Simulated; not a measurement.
# S4GaSbCd, a composed functional: a self-consistent calculation at fixed positions

Program: an electronic-structure code (development build), plane waves with its own PAW datasets. The cell is a crystal's, with a point defect. It was generated, and needn't be a real material.

## Input

Lengths are in Å, energies in eV and positions fractional. Keys for the starting density, mixing and convergence are left out.

```yaml
crystal:
  lattice:
    - [4.047042, 0.110683, 0.062699]
    - [-1.927667, 3.334924, -0.036396]
    - [0.203791, -0.01894, 12.419349]
  atoms:
    - { symbol: S, position: [0.974803, 0.971232, 0.330452] }
    - { symbol: S, position: [0.400844, 0.680313, 0.093938] }
    - { symbol: Ga, position: [0.340139, 0.674747, 0.291165] }
    - { symbol: Sb, position: [0.345224, 0.660549, 0.783662] }
    - { symbol: Cd, position: [0.005657, 0.950561, 0.522317] }
    - { symbol: S, position: [0.713413, 0.347103, 0.924845] }
    - { symbol: S, position: [0.33382, 0.706357, 0.611479] }
kpoints:
  mp_grid: { grid: [5, 5, 2], shift: [0.0, 0.0, 0.0] }
magnetization:
  spin_polarized: false
scf:
  occupations: { method: fermi_dirac, width: 0.0947 }
  lower_state_search: "off"
hamiltonian:
  pseudopotentials: { kind: paw }
  xc: { exchange: r2scan, correlation: pbesol }
total_charge: -2
basis:
  ecutwfc: 500
```

## Result

- Free energy: -22198.0244 eV per cell, -3171.1463 eV per atom (its zero depends on the PAW datasets)
- Energy extrapolated to zero smearing: -22197.9722 eV per cell
- Valence electrons: 74
- k-points at the start of the run: 26
- Spin: not polarised

Electrons near each atom are the smooth valence density's integral over a sphere (radii in Å: S 1.32, Ga 1.40, Sb 1.40, Cd 1.40). The spheres may overlap, only waves up to 11 Å⁻¹ are summed, and the values aren't ionic charges.

| Atom | Electrons |
|---|---|
| S 1 | 5.63 |
| S 2 | 5.22 |
| Ga 3 | 12.26 |
| Sb 4 | 13.32 |
| Cd 5 | 19.02 |
| S 6 | 5.17 |
| S 7 | 5.85 |

Long-wave Fourier components of the smooth valence density, as its integral over the cell times exp(-iG·r), in electrons:

| h k l | d, Å | Re | Im |
|---|---|---|---|
| 0 0 1 | 12.415 | -16.5 | 2.65 |
| 0 0 2 | 6.207 | -1.60 | 4.73 |
| 0 0 3 | 4.138 | -8.21 | 8.40 |
| 1 0 0 | 3.558 | 2.06 | -18.3 |
| 1 0 1 | 3.444 | -17.5 | 3.05 |
| 1 0 -1 | 3.397 | -17.0 | 5.08 |
| 1 -1 0 | 3.388 | 3.21 | 15.3 |
| 0 1 0 | 3.386 | 3.39 | 25.1 |
| 1 -1 1 | 3.293 | -13.6 | 1.50 |
| 0 1 -1 | 3.271 | -17.7 | -5.22 |
| 0 1 1 | 3.263 | -15.7 | -9.30 |
| 1 -1 -1 | 3.245 | -16.1 | 5.00 |
| 1 0 2 | 3.122 | 19.7 | 10.5 |
| 0 0 4 | 3.104 | 15.4 | -24.9 |

This state isn't known to be the ground state.
